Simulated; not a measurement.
# Ti2O6Eu2Al2H6, PBE: a self-consistent calculation at fixed positions

Program: an electronic-structure code (development build), plane waves with its own PAW datasets. The cell is a stack of two films. It was generated, and needn't be a real material.

## Input

Lengths are in Å, energies in eV and positions fractional. Keys for the starting density, mixing and convergence are left out.

```yaml
crystal:
  lattice:
    - [4.199083, -0.000462, 0.00148]
    - [0.000449, -4.088226, -0.000975]
    - [0.003873, 0.002628, 11.015938]
  atoms:
    - { symbol: Ti, position: [0.147247, 0.05186, 0.235241] }
    - { symbol: Ti, position: [0.131127, 0.059607, 0.565943] }
    - { symbol: O, position: [0.146057, 0.535089, 0.2414] }
    - { symbol: O, position: [0.125276, 0.581026, 0.564986] }
    - { symbol: O, position: [0.649601, 0.03082, 0.232552] }
    - { symbol: O, position: [0.669017, 0.04471, 0.5545] }
    - { symbol: O, position: [0.126294, 0.00277, 0.076396] }
    - { symbol: O, position: [0.188647, 0.046676, 0.394537] }
    - { symbol: Eu, position: [0.635795, 0.523374, 0.069133] }
    - { symbol: Eu, position: [0.644256, 0.562125, 0.395219] }
    - { symbol: Al, position: [0.910213, 0.381614, 0.746697] }
    - { symbol: Al, position: [0.426153, 0.862163, 0.751743] }
    - { symbol: H, position: [0.734824, 0.076346, 0.786861] }
    - { symbol: H, position: [0.906074, 0.452721, 0.916945] }
    - { symbol: H, position: [0.599607, 0.542021, 0.719721] }
    - { symbol: H, position: [0.097235, 0.686809, 0.710534] }
    - { symbol: H, position: [0.391944, 0.744238, 0.914463] }
    - { symbol: H, position: [0.251987, 0.163075, 0.792808] }
kpoints:
  mp_grid: { grid: [4, 5, 2], shift: [0.5, 0.0, 0.5] }
magnetization:
  spin_polarized: false
scf:
  occupations: { method: fermi_dirac }
  lower_state_search: "off"
hamiltonian:
  pseudopotentials: { kind: paw }
  xc: pbe
basis:
  ecutwfc: 420
```

## Result

- Free energy: -27102.3693 eV per cell, -1505.6872 eV per atom (its zero depends on the PAW datasets)
- Energy extrapolated to zero smearing: -27101.5616 eV per cell
- Valence electrons: 106
- k-points at the start of the run: 20
- Spin: not polarised

Electrons near each atom are the smooth valence density's integral over a sphere (radii in Å: Ti 1.40, O 0.95, Eu 1.40, Al 1.40, H 0.66). The spheres may overlap, only waves up to 11 Å⁻¹ are summed, and the values aren't ionic charges.

| Atom | Electrons |
|---|---|
| Ti 1 | 12.45 |
| Ti 2 | 11.71 |
| O 3 | 5.68 |
| O 4 | 5.69 |
| O 5 | 5.66 |
| O 6 | 5.64 |
| O 7 | 5.66 |
| O 8 | 5.81 |
| Eu 9 | 14.64 |
| Eu 10 | 14.62 |
| Al 11 | 2.94 |
| Al 12 | 2.95 |
| H 13 | 0.82 |
| H 14 | 0.68 |
| H 15 | 0.86 |
| H 16 | 0.83 |
| H 17 | 0.66 |
| H 18 | 0.76 |

Long-wave Fourier components of the smooth valence density, as its integral over the cell times exp(-iG·r), in electrons:

| h k l | d, Å | Re | Im |
|---|---|---|---|
| 0 0 1 | 11.016 | -15.2 | -27.1 |
| 0 0 2 | 5.508 | 5.08 | -13.1 |
| 1 0 0 | 4.199 | 2.77 | -2.52 |
| 0 1 0 | 4.088 | 3.31 | 0.62 |
| 1 0 1 | 3.925 | -5.25 | 8.00 |
| 1 0 -1 | 3.923 | -5.88 | 3.23 |
| 0 1 -1 | 3.833 | -8.44 | 0.25 |
| 0 1 1 | 3.832 | -7.90 | 1.37 |
| 0 0 3 | 3.672 | -1.81 | 1.07 |
| 1 0 2 | 3.341 | -9.26 | -0.43 |
| 1 0 -2 | 3.338 | 1.08 | 14.7 |
| 0 1 -2 | 3.284 | -4.25 | 10.5 |
| 0 1 2 | 3.282 | -9.92 | -4.96 |
| 1 1 0 | 2.929 | 10.2 | -23.0 |

This state isn't known to be the ground state.
